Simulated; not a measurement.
# Pt3BPr, PBE +U: a self-consistent calculation at fixed positions

Program: an electronic-structure code (development build), plane waves with its own PAW datasets. The cell is strained, with displaced atoms. It was generated, and needn't be a real material.

## Input

Lengths are in Å, energies in eV and positions fractional. Keys for the starting density, mixing and convergence are left out.

```yaml
crystal:
  lattice:
    - [4.140116, -0.046647, -0.01314]
    - [-0.046647, 3.989388, -0.053663]
    - [-0.016646, -0.067982, 5.151991]
  atoms:
    - { symbol: Pt, position: [0.963073, 0.54399, 0.488349] }
    - { symbol: Pt, position: [0.510134, 0.982999, 0.487556] }
    - { symbol: B, position: [0.525417, 0.511643, 0.687037] }
    - { symbol: Pr, position: [0.959098, 0.011857, 0.063697] }
    - { symbol: Pt, position: [0.47204, 0.521951, 0.059989] }
kpoints:
  mp_grid: { grid: [4, 5, 4], shift: [0.5, 0.0, 0.0] }
magnetization:
  spin_polarized: true
scf:
  occupations: { method: fermi_dirac }
hamiltonian:
  pseudopotentials: { kind: paw }
  xc: pbe
  hubbard:
    projectors: all-electron-ortho-atomic
    sites: [{ species: Pr, l: f, u_eff: 6.09 }]
basis:
  ecutwfc: 420
```

## Result

- Free energy: -44662.0020 eV per cell, -8932.4004 eV per atom (its zero depends on the PAW datasets)
- Energy extrapolated to zero smearing: -44661.9857 eV per cell
- Valence electrons: 70
- k-points at the start of the run: 40
- Spin: collinear
- Total spin moment of the cell: about 2.0 μB

Electrons near each atom are the smooth valence density's integral over a sphere (radii in Å: Pt 1.40, B 1.15, Pr 1.40). The spheres may overlap, only waves up to 11 Å⁻¹ are summed, and the values aren't ionic charges. The spin moments are the program's own, from other spheres that don't overlap.

| Atom | Electrons | Spin moment, μB |
|---|---|---|
| Pt 1 | 17.13 | -0.01 |
| Pt 2 | 17.13 | -0.01 |
| B 3 | 3.20 | 0.00 |
| Pr 4 | 10.54 | 1.96 |
| Pt 5 | 17.33 | -0.01 |

Eigenvalues of the Hubbard occupation matrices (spin up; spin down):

- Pr 4 4f: 0.01 0.01 0.01 0.01 0.02 0.99 1.00; 0.01 0.01 0.01 0.01 0.01 0.01 0.01

Long-wave Fourier components of the smooth valence density, as its integral over the cell times exp(-iG·r), in electrons:

| h k l | d, Å | Re | Im |
|---|---|---|---|
| 0 0 1 | 5.151 | -8.17 | -9.35 |
| 1 0 0 | 4.139 | -7.96 | 4.01 |
| 0 1 0 | 3.987 | -6.96 | 6.49 |
| 1 0 -1 | 3.237 | -4.32 | -4.44 |
| 1 0 1 | 3.216 | -4.42 | -3.45 |
| 0 1 -1 | 3.195 | -5.52 | -3.61 |
| 0 1 1 | 3.113 | -4.24 | -2.92 |
| 1 -1 0 | 2.905 | -3.24 | 1.51 |
| 1 1 0 | 2.839 | -4.04 | 1.01 |
| 0 0 2 | 2.575 | 27.3 | -7.31 |
| 1 -1 1 | 2.547 | 29.7 | 4.29 |
| 1 -1 -1 | 2.515 | 26.4 | 9.17 |
| 1 1 -1 | 2.512 | 28.9 | 3.73 |
| 1 1 1 | 2.462 | 29.4 | -1.46 |

This state isn't known to be the ground state. An open f shell has many self-consistent states, and a run often ends in a higher one.
